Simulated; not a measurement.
# CuAu, r2SCAN: a self-consistent calculation at fixed positions

Program: an electronic-structure code (development build), plane waves with its own PAW datasets. The cell is a known structure type with other elements put in, then strained and with its atoms displaced. It was generated, and needn't be a real material.

## Input

Lengths are in Å, energies in eV and positions fractional. Keys for the starting density, mixing and convergence are left out.

```yaml
crystal:
  lattice:
    - [3.088073, -0.062634, -0.008395]
    - [-0.062634, 2.895513, 0.040493]
    - [-0.008395, 0.040493, 3.060186]
  atoms:
    - { symbol: Cu, position: [0.617309, 0.575481, 0.536941] }
    - { symbol: Au, position: [0.021794, 0.984316, 0.989279] }
kpoints:
  mp_grid: { grid: [6, 6, 6], shift: [0.0, 0.0, 0.5] }
magnetization:
  spin_polarized: false
scf:
  occupations: { method: fermi_dirac }
  lower_state_search: "off"
hamiltonian:
  pseudopotentials: { kind: paw }
  xc: r2scan
basis:
  ecutwfc: 500
```

## Result

- Free energy: -19793.9195 eV per cell, -9896.9598 eV per atom (its zero depends on the PAW datasets)
- Energy extrapolated to zero smearing: -19793.9113 eV per cell
- Valence electrons: 38
- k-points at the start of the run: 108
- Spin: not polarised

Electrons near each atom are the smooth valence density's integral over a sphere (radii in Å: Cu 1.40, Au 1.40). The spheres may overlap, only waves up to 11 Å⁻¹ are summed, and the values aren't ionic charges.

| Atom | Electrons |
|---|---|
| Cu 1 | 19.13 |
| Au 2 | 18.21 |

Long-wave Fourier components of the smooth valence density, as its integral over the cell times exp(-iG·r), in electrons:

| h k l | d, Å | Re | Im |
|---|---|---|---|
| 1 0 0 | 3.086 | 0.98 | 8.33 |
| 0 0 1 | 3.059 | -2.42 | 4.21 |
| 0 1 0 | 2.893 | -1.47 | 7.71 |
| 1 0 -1 | 2.178 | 18.5 | -7.52 |
| 1 0 1 | 2.168 | 14.8 | -10.5 |
| 1 -1 0 | 2.156 | 19.4 | -4.99 |
| 0 1 1 | 2.131 | 16.8 | -6.48 |
| 0 1 -1 | 2.074 | 18.9 | -2.58 |
| 1 1 0 | 2.068 | 11.5 | -11.2 |
| 1 -1 -1 | 1.782 | -4.91 | -1.38 |
| 1 -1 1 | 1.743 | -3.56 | 3.91 |
| 1 1 1 | 1.726 | 4.06 | 10.1 |
| 1 1 -1 | 1.700 | -0.39 | 7.68 |
| 2 0 0 | 1.543 | 4.77 | -9.98 |

This state isn't known to be the ground state.
